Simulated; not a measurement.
# Sn2As2S6H2, r2SCAN: a self-consistent calculation at fixed positions

Program: an electronic-structure code (development build), plane waves with its own PAW datasets. The cell is disordered. It was generated, and needn't be a real material.

## Input

Lengths are in Å, energies in eV and positions fractional. Keys for the starting density, mixing and convergence are left out.

```yaml
crystal:
  lattice:
    - [7.018427, 0.98557, 0.687363]
    - [-0.628676, 7.792138, -0.252006]
    - [-0.124287, -1.520046, 5.139477]
  atoms:
    - { symbol: Sn, position: [0.352611, 0.298643, 0.548551] }
    - { symbol: Sn, position: [0.790393, 0.274697, 0.344529] }
    - { symbol: As, position: [0.162101, 0.191988, 0.001111] }
    - { symbol: As, position: [0.575402, 0.054231, 0.84373] }
    - { symbol: S, position: [0.466183, 0.477617, 0.128607] }
    - { symbol: S, position: [0.279563, 0.807925, 0.905853] }
    - { symbol: S, position: [0.000911, 0.554747, 0.739791] }
    - { symbol: S, position: [0.965624, 0.899526, 0.638117] }
    - { symbol: S, position: [0.627985, 0.661032, 0.622258] }
    - { symbol: S, position: [0.863179, 0.865094, 0.131508] }
    - { symbol: H, position: [0.856858, 0.203799, 0.774601] }
    - { symbol: H, position: [0.538798, 0.762222, 0.129098] }
kpoints:
  mp_grid: { grid: [3, 3, 4], shift: [0.0, 0.5, 0.0] }
magnetization:
  spin_polarized: false
scf:
  occupations: { method: methfessel_paxton, width: 0.1645 }
  lower_state_search: "off"
hamiltonian:
  pseudopotentials: { kind: paw }
  xc: r2scan
basis:
  ecutwfc: 500
```

## Result

- Free energy: -27261.4943 eV per cell, -2271.7912 eV per atom (its zero depends on the PAW datasets)
- Energy extrapolated to zero smearing: -27261.4928 eV per cell
- Valence electrons: 96
- k-points at the start of the run: 19
- Spin: not polarised

Electrons near each atom are the smooth valence density's integral over a sphere (radii in Å: Sn 1.40, As 1.40, S 1.32, H 0.66). The spheres may overlap, only waves up to 11 Å⁻¹ are summed, and the values aren't ionic charges.

| Atom | Electrons |
|---|---|
| Sn 1 | 11.93 |
| Sn 2 | 11.92 |
| As 3 | 13.58 |
| As 4 | 13.49 |
| S 5 | 4.96 |
| S 6 | 4.87 |
| S 7 | 4.92 |
| S 8 | 4.88 |
| S 9 | 4.90 |
| S 10 | 4.90 |
| H 11 | 0.48 |
| H 12 | 0.40 |

Long-wave Fourier components of the smooth valence density, as its integral over the cell times exp(-iG·r), in electrons:

| h k l | d, Å | Re | Im |
|---|---|---|---|
| 0 1 0 | 7.415 | 9.17 | -24.3 |
| 1 0 0 | 7.101 | -5.66 | 0.11 |
| 1 1 0 | 5.313 | -7.09 | 7.00 |
| 0 0 1 | 5.088 | 7.08 | 11.6 |
| 0 1 -1 | 4.989 | 22.4 | -6.15 |
| 1 -1 0 | 4.962 | 7.56 | 0.19 |
| 1 0 1 | 4.238 | 8.70 | -15.3 |
| 1 -1 1 | 4.088 | 2.10 | 1.26 |
| 1 1 -1 | 4.076 | 1.92 | 9.66 |
| 1 0 -1 | 4.040 | -4.38 | -2.26 |
| 0 2 0 | 3.708 | -15.1 | -1.98 |
| 0 1 1 | 3.690 | 7.70 | 10.4 |
| 0 2 -1 | 3.578 | -2.20 | -23.9 |
| 2 0 0 | 3.550 | -3.20 | -1.36 |

This state isn't known to be the ground state.
